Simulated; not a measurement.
# NdBeSi3, PBE: a self-consistent calculation at fixed positions

Program: an electronic-structure code (development build), plane waves with its own PAW datasets. The cell is a known structure type with other elements put in, at an estimated volume. It was generated, and needn't be a real material.

## Input

Lengths are in Å, energies in eV and positions fractional. Keys for the starting density, mixing and convergence are left out.

```yaml
crystal:
  lattice:
    - [3.881226, 0.0, 0.0]
    - [0.0, 3.881226, 0.0]
    - [0.0, 0.0, 3.881226]
  atoms:
    - { symbol: Nd, position: [0.5, 0.5, 0.5] }
    - { symbol: Be, position: [0.0, 0.0, 0.0] }
    - { symbol: Si, position: [0.0, 0.0, 0.5] }
    - { symbol: Si, position: [0.5, 0.0, 0.0] }
    - { symbol: Si, position: [0.0, 0.5, 0.0] }
kpoints:
  mp_grid: { grid: [5, 5, 5], shift: [0.0, 0.0, 0.0] }
magnetization:
  spin_polarized: false
scf:
  occupations: { method: fermi_dirac }
  lower_state_search: "off"
hamiltonian:
  pseudopotentials: { kind: paw }
  xc: pbe
basis:
  ecutwfc: 420
```

## Result

- Free energy: -9326.3507 eV per cell, -1865.2701 eV per atom (its zero depends on the PAW datasets)
- Energy extrapolated to zero smearing: -9326.2052 eV per cell
- Valence electrons: 28
- k-points at the start of the run: 10
- Spin: not polarised

Electrons near each atom are the smooth valence density's integral over a sphere (radii in Å: Nd 1.40, Be 1.31, Si 1.40). The spheres may overlap, only waves up to 11 Å⁻¹ are summed, and the values aren't ionic charges.

| Atom | Electrons |
|---|---|
| Nd 1 | 12.22 |
| Be 2 | 3.91 |
| Si 3 | 4.14 |
| Si 4 | 4.14 |
| Si 5 | 4.14 |

Long-wave Fourier components of the smooth valence density, as its integral over the cell times exp(-iG·r), in electrons:

| h k l | d, Å | Re | Im |
|---|---|---|---|
| 0 0 1 | 3.881 | -5.74 | 0.00 |
| 0 1 0 | 3.881 | -5.74 | 0.00 |
| 1 0 0 | 3.881 | -5.74 | 0.00 |
| 0 1 1 | 2.744 | 5.51 | 0.00 |
| 0 1 -1 | 2.744 | 5.51 | 0.00 |
| 1 0 1 | 2.744 | 5.51 | 0.00 |
| 1 0 -1 | 2.744 | 5.51 | 0.00 |
| 1 1 0 | 2.744 | 5.51 | 0.00 |
| 1 -1 0 | 2.744 | 5.51 | 0.00 |
| 1 1 1 | 2.241 | -4.50 | 0.00 |
| 1 1 -1 | 2.241 | -4.50 | 0.00 |
| 1 -1 1 | 2.241 | -4.50 | 0.00 |
| 1 -1 -1 | 2.241 | -4.50 | 0.00 |
| 0 0 2 | 1.941 | 2.83 | 0.00 |

This state isn't known to be the ground state.
